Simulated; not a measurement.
# Ag2O4Fe2, r2SCAN: a self-consistent calculation at fixed positions

Program: an electronic-structure code (development build), plane waves with its own PAW datasets. The cell is strained, with displaced atoms. It was generated, and needn't be a real material.

## Input

Lengths are in Å, energies in eV and positions fractional. Keys for the starting density, mixing and convergence are left out.

```yaml
crystal:
  lattice:
    - [4.467807, 2.585634, -0.009747]
    - [-1.468731, 2.550061, 0.013893]
    - [-1.503101, 0.862884, 6.002964]
  atoms:
    - { symbol: Ag, position: [0.99946, 0.987679, 6.6e-05] }
    - { symbol: Ag, position: [0.506494, 0.495974, 0.001182] }
    - { symbol: O, position: [0.056361, 0.846791, 0.330124] }
    - { symbol: O, position: [0.558779, 0.33645, 0.329407] }
    - { symbol: O, position: [0.441374, 0.670054, 0.6669] }
    - { symbol: O, position: [0.945861, 0.170715, 0.664864] }
    - { symbol: Fe, position: [0.25158, 0.251719, 0.49952] }
    - { symbol: Fe, position: [0.744684, 0.765744, 0.495029] }
kpoints:
  mp_grid: { grid: [4, 6, 3], shift: [0.0, 0.5, 0.5] }
magnetization:
  spin_polarized: true
scf:
  occupations: { method: fermi_dirac, width: 0.0861 }
hamiltonian:
  pseudopotentials: { kind: paw }
  xc: r2scan
basis:
  ecutwfc: 500
```

## Result

- Free energy: -26452.0717 eV per cell, -3306.5090 eV per atom (its zero depends on the PAW datasets)
- Energy extrapolated to zero smearing: -26452.0704 eV per cell
- Valence electrons: 94
- k-points at the start of the run: 36
- Spin: collinear
- Total spin moment of the cell: about 0.0 μB

Electrons near each atom are the smooth valence density's integral over a sphere (radii in Å: Ag 1.40, O 0.95, Fe 1.40). The spheres may overlap, only waves up to 11 Å⁻¹ are summed, and the values aren't ionic charges. The spin moments are the program's own, from other spheres that don't overlap.

| Atom | Electrons | Spin moment, μB |
|---|---|---|
| Ag 1 | 18.34 | 0.00 |
| Ag 2 | 18.36 | 0.00 |
| O 3 | 5.81 | -0.10 |
| O 4 | 5.83 | 0.11 |
| O 5 | 5.81 | -0.10 |
| O 6 | 5.80 | 0.09 |
| Fe 7 | 16.12 | -3.80 |
| Fe 8 | 16.12 | 3.77 |

Long-wave Fourier components of the smooth valence density, as the integral over the cell of the density times exp(-iG·r), in electrons:

| h k l | d, Å | Re | Im |
|---|---|---|---|
| 0 0 1 | 5.994 | -5.83 | -0.77 |
| 1 0 0 | 5.107 | -0.48 | 0.64 |
| 1 0 -1 | 4.201 | -0.11 | 0.59 |
| 1 0 1 | 3.635 | 0.97 | 0.77 |
| 0 0 2 | 2.997 | 38.5 | 0.31 |
| 0 1 1 | 2.864 | -0.99 | 0.62 |
| 0 1 0 | 2.852 | 1.15 | 0.41 |
| 1 0 -2 | 2.767 | 0.35 | 0.46 |
| 2 0 0 | 2.554 | 13.8 | -1.40 |
| 1 -1 -1 | 2.532 | 13.9 | -2.20 |
| 1 1 0 | 2.531 | 14.0 | 1.07 |
| 2 0 -1 | 2.483 | 44.4 | -0.65 |
| 1 1 1 | 2.465 | 43.5 | 0.03 |
| 1 -1 0 | 2.450 | 43.5 | -0.08 |

This state isn't known to be the ground state.
